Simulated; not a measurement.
# S2Au4Ca2Sn6, a composed functional: a self-consistent calculation at fixed positions

Program: an electronic-structure code (development build), plane waves with its own PAW datasets. The cell is a stack of two films. It was generated, and needn't be a real material.

## Input

Lengths are in Å, energies in eV and positions fractional. Keys for the starting density, mixing and convergence are left out.

```yaml
crystal:
  lattice:
    - [4.939727, 0.063132, 0.073124]
    - [0.063132, 4.900781, -0.042945]
    - [0.222979, -0.130954, 14.729777]
  atoms:
    - { symbol: S, position: [0.59797, 0.658256, 0.127997] }
    - { symbol: S, position: [0.066435, 0.181689, 0.315252] }
    - { symbol: Au, position: [0.839784, 0.890355, 0.228703] }
    - { symbol: Au, position: [0.312314, 0.433317, 0.220677] }
    - { symbol: Au, position: [0.36623, 0.860771, 0.061076] }
    - { symbol: Au, position: [0.822183, 0.403385, 0.056873] }
    - { symbol: Ca, position: [0.01753, 0.661632, 0.434444] }
    - { symbol: Ca, position: [0.054677, 0.688065, 0.746501] }
    - { symbol: Sn, position: [0.552041, 0.657999, 0.616121] }
    - { symbol: Sn, position: [0.534495, 0.625619, 0.902409] }
    - { symbol: Sn, position: [0.510943, 0.16928, 0.463372] }
    - { symbol: Sn, position: [0.57788, 0.173052, 0.745318] }
    - { symbol: Sn, position: [0.05199, 0.165964, 0.602861] }
    - { symbol: Sn, position: [0.066105, 0.209143, 0.911991] }
kpoints:
  mp_grid: { grid: [4, 4, 2], shift: [0.0, 0.0, 0.5] }
magnetization:
  spin_polarized: false
scf:
  occupations: { method: fermi_dirac, width: 0.0403 }
  lower_state_search: "off"
hamiltonian:
  pseudopotentials: { kind: paw }
  xc: { exchange: r2scan, correlation: pbesol }
basis:
  ecutwfc: 500
```

## Result

- Free energy: -94459.7262 eV per cell, -6747.1233 eV per atom (its zero depends on the PAW datasets)
- Energy extrapolated to zero smearing: -94459.7142 eV per cell
- Valence electrons: 192
- k-points at the start of the run: 16
- Spin: not polarised

Electrons near each atom are the smooth valence density's integral over a sphere (radii in Å: S 1.32, Au 1.40, Ca 1.40, Sn 1.40). The spheres may overlap, only waves up to 11 Å⁻¹ are summed, and the values aren't ionic charges.

| Atom | Electrons |
|---|---|
| S 1 | 7.83 |
| S 2 | 5.65 |
| Au 3 | 18.05 |
| Au 4 | 18.05 |
| Au 5 | 18.49 |
| Au 6 | 18.40 |
| Ca 7 | 8.31 |
| Ca 8 | 8.45 |
| Sn 9 | 12.22 |
| Sn 10 | 12.20 |
| Sn 11 | 12.13 |
| Sn 12 | 12.17 |
| Sn 13 | 12.24 |
| Sn 14 | 12.25 |

Long-wave Fourier components of the smooth valence density, as its integral over the cell times exp(-iG·r), in electrons:

| h k l | d, Å | Re | Im |
|---|---|---|---|
| 0 0 1 | 14.723 | 21.2 | -11.1 |
| 0 0 2 | 7.362 | -0.59 | -26.3 |
| 1 0 0 | 4.937 | -7.48 | 2.43 |
| 0 0 3 | 4.908 | -2.64 | 6.77 |
| 0 1 0 | 4.899 | -7.34 | -2.97 |
| 1 0 1 | 4.724 | -6.29 | -4.38 |
| 0 1 -1 | 4.674 | -19.0 | 6.75 |
| 1 0 -1 | 4.638 | -1.52 | 8.60 |
| 0 1 1 | 4.623 | -3.93 | 10.3 |
| 1 0 2 | 4.159 | -1.43 | 8.07 |
| 0 1 -2 | 4.113 | -12.3 | -6.26 |
| 0 1 2 | 4.045 | 7.42 | -2.18 |
| 1 0 -2 | 4.044 | -11.1 | -8.28 |
| 0 0 4 | 3.681 | 11.4 | 8.04 |

This state isn't known to be the ground state.
